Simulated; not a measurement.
# Ca2W2Cl8, PBE: a self-consistent calculation at fixed positions

Program: an electronic-structure code (development build), plane waves with its own PAW datasets. The cell is a known structure type with other elements put in, at an estimated volume. It was generated, and needn't be a real material.

## Input

Lengths are in Å, energies in eV and positions fractional. Keys for the starting density, mixing and convergence are left out.

```yaml
crystal:
  lattice:
    - [0.0, 6.625322, 0.0]
    - [6.625322, 0.0, 0.0]
    - [3.312661, 3.312661, -7.185531]
  atoms:
    - { symbol: Ca, position: [0.875, 0.625, 0.75] }
    - { symbol: Ca, position: [0.125, 0.375, 0.25] }
    - { symbol: W, position: [0.375, 0.125, 0.75] }
    - { symbol: W, position: [0.625, 0.875, 0.25] }
    - { symbol: Cl, position: [0.70207, 0.36227, 0.57906] }
    - { symbol: Cl, position: [0.86227, 0.71887, 0.07906] }
    - { symbol: Cl, position: [0.21887, 0.05867, 0.57906] }
    - { symbol: Cl, position: [0.55867, 0.20207, 0.07906] }
    - { symbol: Cl, position: [0.29793, 0.63773, 0.42094] }
    - { symbol: Cl, position: [0.13773, 0.28113, 0.92094] }
    - { symbol: Cl, position: [0.78113, 0.94133, 0.42094] }
    - { symbol: Cl, position: [0.44133, 0.79793, 0.92094] }
kpoints:
  mp_grid: { grid: [3, 3, 3], shift: [0.0, 0.0, 0.5] }
magnetization:
  spin_polarized: false
scf:
  occupations: { method: gaussian, width: 0.0675 }
  lower_state_search: "off"
hamiltonian:
  pseudopotentials: { kind: paw }
  xc: pbe
basis:
  ecutwfc: 420
```

## Result

- Free energy: -33047.2792 eV per cell, -2753.9399 eV per atom (its zero depends on the PAW datasets)
- Energy extrapolated to zero smearing: -33047.2787 eV per cell
- Valence electrons: 104
- k-points at the start of the run: 6
- Spin: not polarised

Electrons near each atom are the smooth valence density's integral over a sphere (radii in Å: Ca 1.40, W 1.40, Cl 1.28). The spheres may overlap, only waves up to 11 Å⁻¹ are summed, and the values aren't ionic charges.

| Atom | Electrons |
|---|---|
| Ca 1 | 8.26 |
| Ca 2 | 8.26 |
| W 3 | 12.79 |
| W 4 | 12.79 |
| Cl 5 | 6.34 |
| Cl 6 | 6.34 |
| Cl 7 | 6.34 |
| Cl 8 | 6.34 |
| Cl 9 | 6.34 |
| Cl 10 | 6.34 |
| Cl 11 | 6.34 |
| Cl 12 | 6.34 |

Long-wave Fourier components of the smooth valence density, as its integral over the cell times exp(-iG·r), in electrons:

| h k l | d, Å | Re | Im |
|---|---|---|---|
| 0 1 0 | 6.017 | 9.62 | 0.00 |
| 0 1 1 | 6.017 | 9.62 | 0.00 |
| 1 0 0 | 6.017 | -9.62 | 0.00 |
| 1 0 1 | 6.017 | 9.62 | 0.00 |
| 1 1 0 | 3.924 | -32.5 | 0.00 |
| 1 -1 1 | 3.924 | 32.5 | 0.00 |
| 1 -1 -1 | 3.924 | -32.5 | 0.00 |
| 1 1 2 | 3.924 | 32.5 | 0.00 |
| 0 1 2 | 3.882 | -10.3 | 0.00 |
| 0 1 -1 | 3.882 | -10.3 | 0.00 |
| 1 0 2 | 3.882 | 10.3 | 0.00 |
| 1 0 -1 | 3.882 | -10.3 | 0.00 |
| 0 0 2 | 3.593 | -11.2 | 0.00 |
| 0 2 1 | 3.313 | 7.39 | 0.00 |

This state isn't known to be the ground state.
